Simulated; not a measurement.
# Ba3P3Na3, r2SCAN0: a self-consistent calculation at fixed positions

Program: an electronic-structure code (development build), plane waves with its own PAW datasets. The cell is strained, with displaced atoms. It was generated, and needn't be a real material.

## Input

Lengths are in Å, energies in eV and positions fractional. Keys for the starting density, mixing and convergence are left out.

```yaml
crystal:
  lattice:
    - [3.857793, 6.824174, -0.025174]
    - [-3.901445, 6.849376, 0.082181]
    - [-0.063223, 0.019383, 4.581495]
  atoms:
    - { symbol: Ba, position: [0.584381, 0.416891, 0.408413] }
    - { symbol: Ba, position: [0.405875, 0.029265, 0.502375] }
    - { symbol: Ba, position: [0.016514, 0.547783, 0.538488] }
    - { symbol: P, position: [0.252122, 0.352919, 0.025311] }
    - { symbol: P, position: [0.659238, 0.655647, 0.054245] }
    - { symbol: Na, position: [0.201706, 0.802019, 0.939442] }
    - { symbol: Na, position: [0.78785, 0.004615, 0.022702] }
    - { symbol: Na, position: [0.993984, 0.22916, 0.010767] }
    - { symbol: P, position: [0.032201, 0.97935, 0.391228] }
kpoints:
  mp_grid: { grid: [2, 2, 2], shift: [0, 0, 0] }
magnetization:
  spin_polarized: false
scf:
  occupations: { method: fermi_dirac, width: 0.0306 }
hamiltonian:
  pseudopotentials: { kind: paw }
  xc: r2scan0
basis:
  ecutwfc: 500
```

## Result

The hybrid ran on the mesh above. Its free energy and density were then corrected to a 3×3×4 mesh, by adding the change that an r2SCAN run showed between the two meshes.

- Free energy: -24641.9186 eV per cell, -2737.9910 eV per atom (its zero depends on the PAW datasets)
- Valence electrons: 72
- k-points at the start of the run: 8
- Spin: not polarised

Electrons near each atom are the smooth valence density's integral over a sphere (radii in Å: Ba 1.40, P 1.39, Na 1.40). The spheres may overlap, only waves up to 11 Å⁻¹ are summed, and the values aren't ionic charges.

| Atom | Electrons |
|---|---|
| Ba 1 | 7.42 |
| Ba 2 | 7.38 |
| Ba 3 | 7.46 |
| P 4 | 4.60 |
| P 5 | 4.45 |
| Na 6 | 8.44 |
| Na 7 | 8.40 |
| Na 8 | 8.52 |
| P 9 | 4.51 |

Long-wave Fourier components of the smooth valence density, as the integral over the cell of the density times exp(-iG·r), in electrons:

| h k l | d, Å | Re | Im |
|---|---|---|---|
| 1 1 0 | 6.837 | 4.40 | -2.16 |
| 0 1 0 | 6.765 | 4.65 | -2.84 |
| 1 0 0 | 6.729 | 9.14 | -2.37 |
| 0 0 1 | 4.580 | 9.66 | -4.57 |
| 1 2 0 | 3.940 | 1.22 | 6.28 |
| 2 1 0 | 3.919 | -1.06 | 0.77 |
| 1 -1 0 | 3.878 | -1.41 | 1.92 |
| 0 1 1 | 3.843 | 3.97 | 0.26 |
| 1 0 -1 | 3.822 | 4.97 | -0.40 |
| 1 1 1 | 3.820 | 8.34 | -3.48 |
| 1 1 -1 | 3.791 | 9.62 | 1.68 |
| 1 0 1 | 3.752 | 15.1 | 3.88 |
| 0 1 -1 | 3.744 | 12.1 | 0.18 |
| 2 2 0 | 3.418 | 5.86 | -0.21 |

This state isn't known to be the ground state.
